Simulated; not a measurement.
# NbAlF6, revPBE with spin-orbit coupling: a self-consistent calculation at fixed positions

Program: an electronic-structure code (development build), plane waves with its own PAW datasets. The cell is a known structure type with other elements put in, at an estimated volume. It was generated, and needn't be a real material.

## Input

Lengths are in Å, energies in eV and positions fractional. Keys for the starting density, mixing and convergence are left out.

```yaml
crystal:
  lattice:
    - [0.0, 5.64199155, 0.0]
    - [5.64199155, 0.0, 0.0]
    - [2.82099578, 2.82099578, -4.30415475]
  atoms:
    - { symbol: Nb, position: [0.0, 0.0, 0.0], spin: 1, spin_axis: [0.69103, -0.11423, 0.71374] }
    - { symbol: Al, position: [0.5, 0.5, 0.0] }
    - { symbol: F, position: [0.244, 0.244, 0.0] }
    - { symbol: F, position: [0.244, 0.756, 0.0] }
    - { symbol: F, position: [0.756, 0.756, 0.0] }
    - { symbol: F, position: [0.756, 0.244, 0.0] }
    - { symbol: F, position: [0.216, 0.216, 0.568] }
    - { symbol: F, position: [0.784, 0.784, 0.432] }
kpoints:
  mp_grid: { grid: [4, 4, 4], shift: [0.0, 0.0, 0.5] }
magnetization:
  noncollinear: true
  spin_orbit: true
scf:
  occupations: { method: gaussian, width: 0.2323 }
hamiltonian:
  pseudopotentials: { kind: paw_fr }
  xc: revpbe
basis:
  ecutwfc: 420
```

## Result

- Free energy: -9961.3860 eV per cell, -1245.1732 eV per atom (its zero depends on the PAW datasets)
- Energy extrapolated to zero smearing: -9961.3533 eV per cell
- Valence electrons: 58
- k-points at the start of the run: 32
- Spin: spinor wavefunctions
- Total spin moment of the cell: about (0.0, 0.0, 1.9) μB

Electrons near each atom are the smooth valence density's integral over a sphere (radii in Å: Nb 1.40, Al 1.40, F 0.96). The spheres may overlap, only waves up to 11 Å⁻¹ are summed, and the values aren't ionic charges. The spin moments are the program's own, under a smooth weight round each atom that overlaps its neighbours', so an atom can show some of a neighbour's spin and they needn't add up to the total.

| Atom | Electrons | Spin moment (x, y, z), μB |
|---|---|---|
| Nb 1 | 12.44 | 0.01, 0.00, 0.70 |
| Al 2 | 2.00 | 0.01, 0.00, 0.38 |
| F 3 | 6.78 | 0.00, 0.00, 0.17 |
| F 4 | 6.78 | 0.00, 0.00, 0.17 |
| F 5 | 6.78 | 0.00, 0.00, 0.17 |
| F 6 | 6.78 | 0.00, 0.00, 0.17 |
| F 7 | 6.77 | 0.00, 0.00, 0.08 |
| F 8 | 6.77 | 0.00, 0.00, 0.08 |

Long-wave Fourier components of the smooth valence density, as its integral over the cell times exp(-iG·r), in electrons:

| h k l | d, Å | Re | Im |
|---|---|---|---|
| 0 1 1 | 4.719 | 11.8 | 0.00 |
| 1 0 1 | 4.719 | 11.8 | 0.00 |
| 0 1 0 | 4.719 | 11.8 | 0.00 |
| 1 0 0 | 4.719 | 11.8 | 0.00 |
| 0 0 1 | 4.304 | 23.7 | 0.00 |
| 1 1 1 | 3.990 | 21.6 | 0.00 |
| 1 -1 0 | 3.990 | 21.6 | 0.00 |
| 1 1 2 | 2.926 | -2.96 | 0.00 |
| 1 -1 1 | 2.926 | -2.96 | 0.00 |
| 1 -1 -1 | 2.926 | -2.96 | 0.00 |
| 1 1 0 | 2.926 | -2.95 | 0.00 |
| 0 2 1 | 2.821 | -4.05 | 0.00 |
| 2 0 1 | 2.821 | -4.05 | 0.00 |
| 0 1 2 | 2.558 | 0.26 | 0.00 |

This state isn't known to be the ground state.
